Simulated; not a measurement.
# CsHgF3, PBEsol: a self-consistent calculation at fixed positions

Program: an electronic-structure code (development build), plane waves with its own PAW datasets. The cell is strained, with displaced atoms. It was generated, and needn't be a real material.

## Input

Lengths are in Å, energies in eV and positions fractional. Keys for the starting density, mixing and convergence are left out.

```yaml
crystal:
  lattice:
    - [4.539909, 0.212323, -0.075733]
    - [0.212323, 4.504016, -0.035903]
    - [-0.075733, -0.035903, 4.372458]
  atoms:
    - { symbol: Cs, position: [0.04846, 0.006953, 0.029161] }
    - { symbol: Hg, position: [0.468377, 0.450724, 0.535349] }
    - { symbol: F, position: [0.975643, 0.519385, 0.513197] }
    - { symbol: F, position: [0.483203, 0.98469, 0.513035] }
    - { symbol: F, position: [0.49878, 0.470463, 0.997389] }
kpoints:
  mp_grid: { grid: [4, 4, 4], shift: [0.0, 0.0, 0.0] }
magnetization:
  spin_polarized: false
scf:
  occupations: { method: fermi_dirac }
  lower_state_search: "off"
hamiltonian:
  pseudopotentials: { kind: paw }
  xc: pbesol
basis:
  ecutwfc: 420
```

## Result

- Free energy: -21656.1625 eV per cell, -4331.2325 eV per atom (its zero depends on the PAW datasets)
- Energy extrapolated to zero smearing: -21656.1610 eV per cell
- Valence electrons: 50
- k-points at the start of the run: 36
- Spin: not polarised

Electrons near each atom are the smooth valence density's integral over a sphere (radii in Å: Cs 1.40, Hg 1.40, F 0.96). The spheres may overlap, only waves up to 11 Å⁻¹ are summed, and the values aren't ionic charges.

| Atom | Electrons |
|---|---|
| Cs 1 | 6.70 |
| Hg 2 | 18.63 |
| F 3 | 6.65 |
| F 4 | 6.68 |
| F 5 | 6.70 |

Long-wave Fourier components of the smooth valence density, as the integral over the cell of the density times exp(-iG·r), in electrons:

| h k l | d, Å | Re | Im |
|---|---|---|---|
| 1 0 0 | 4.523 | -16.8 | -4.47 |
| 0 1 0 | 4.489 | -16.0 | -4.82 |
| 0 0 1 | 4.370 | -16.5 | 3.63 |
| 1 1 0 | 3.346 | 9.42 | 5.09 |
| 1 0 -1 | 3.196 | 9.68 | 4.71 |
| 0 1 -1 | 3.153 | 8.99 | 4.84 |
| 0 1 1 | 3.110 | 10.3 | -1.94 |
| 1 0 1 | 3.092 | 10.0 | -2.16 |
| 1 -1 0 | 3.047 | 10.1 | -4.72 |
| 1 1 -1 | 2.702 | 8.98 | -5.05 |
| 1 1 1 | 2.613 | 6.23 | -2.82 |
| 1 -1 -1 | 2.515 | 5.63 | -0.10 |
| 1 -1 1 | 2.485 | 6.15 | 2.42 |
| 2 0 0 | 2.261 | 22.8 | 5.30 |

This state isn't known to be the ground state.
